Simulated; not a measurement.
# S4Nb2Sn2, PBE with spin-orbit coupling: a self-consistent calculation at fixed positions

Program: an electronic-structure code (development build), plane waves with its own PAW datasets. The cell is strained, with displaced atoms. It was generated, and needn't be a real material.

## Input

Lengths are in Å, energies in eV and positions fractional. Keys for the starting density, mixing and convergence are left out.

```yaml
crystal:
  lattice:
    - [3.389787, -0.057769, -0.031388]
    - [-1.744924, 2.780038, -0.000906]
    - [-0.164023, -0.100166, 17.228003]
  atoms:
    - { symbol: S, position: [0.021099, 0.019072, 0.160412] }
    - { symbol: S, position: [0.984468, 0.034814, 0.655508] }
    - { symbol: S, position: [0.055246, 0.062531, 0.330885] }
    - { symbol: S, position: [0.998932, 0.001907, 0.844285] }
    - { symbol: Nb, position: [0.410299, 0.706737, 0.237861] }
    - { symbol: Nb, position: [0.621938, 0.285301, 0.75618] }
    - { symbol: Sn, position: [0.928767, 0.95914, 0.004479] }
    - { symbol: Sn, position: [0.003334, 0.986696, 0.499209] }
kpoints:
  mp_grid: { grid: [6, 7, 1], shift: [0.0, 0.0, 0.5] }
magnetization:
  noncollinear: true
  spin_orbit: true
scf:
  occupations: { method: fermi_dirac, width: 0.0448 }
hamiltonian:
  pseudopotentials: { kind: paw_fr }
  xc: pbe
basis:
  ecutwfc: 420
```

## Result

- Free energy: -24773.3417 eV per cell, -3096.6677 eV per atom (its zero depends on the PAW datasets)
- Energy extrapolated to zero smearing: -24773.3328 eV per cell
- Valence electrons: 78
- k-points at the start of the run: 22
- Spin: spinor wavefunctions, with every site's spin moment under 0.01 μB

Electrons near each atom are the smooth valence density's integral over a sphere (radii in Å: S 1.32, Nb 1.40, Sn 1.40). The spheres may overlap, only waves up to 11 Å⁻¹ are summed, and the values aren't ionic charges.

| Atom | Electrons |
|---|---|
| S 1 | 5.83 |
| S 2 | 5.41 |
| S 3 | 5.50 |
| S 4 | 5.58 |
| Nb 5 | 11.89 |
| Nb 6 | 11.51 |
| Sn 7 | 12.14 |
| Sn 8 | 12.11 |

Long-wave Fourier components of the smooth valence density, as the integral over the cell of the density times exp(-iG·r), in electrons:

| h k l | d, Å | Re | Im |
|---|---|---|---|
| 0 0 1 | 17.225 | 1.72 | -0.79 |
| 0 0 2 | 8.612 | -7.12 | -1.76 |
| 0 0 3 | 5.742 | -3.62 | 0.30 |
| 0 0 4 | 4.306 | 28.4 | -0.10 |
| 0 0 5 | 3.445 | 3.58 | -1.78 |
| 1 -1 0 | 2.931 | 20.3 | 2.32 |
| 1 -1 -1 | 2.894 | -11.4 | 4.12 |
| 1 -1 1 | 2.885 | 11.1 | 0.08 |
| 0 0 6 | 2.871 | 12.9 | -1.61 |
| 1 0 0 | 2.840 | 14.0 | 3.28 |
| 1 0 -1 | 2.812 | 7.61 | 2.95 |
| 1 0 1 | 2.792 | -9.79 | 3.98 |
| 1 -1 -2 | 2.783 | 14.1 | 0.03 |
| 1 -1 2 | 2.766 | 17.9 | -0.67 |

This state isn't known to be the ground state.
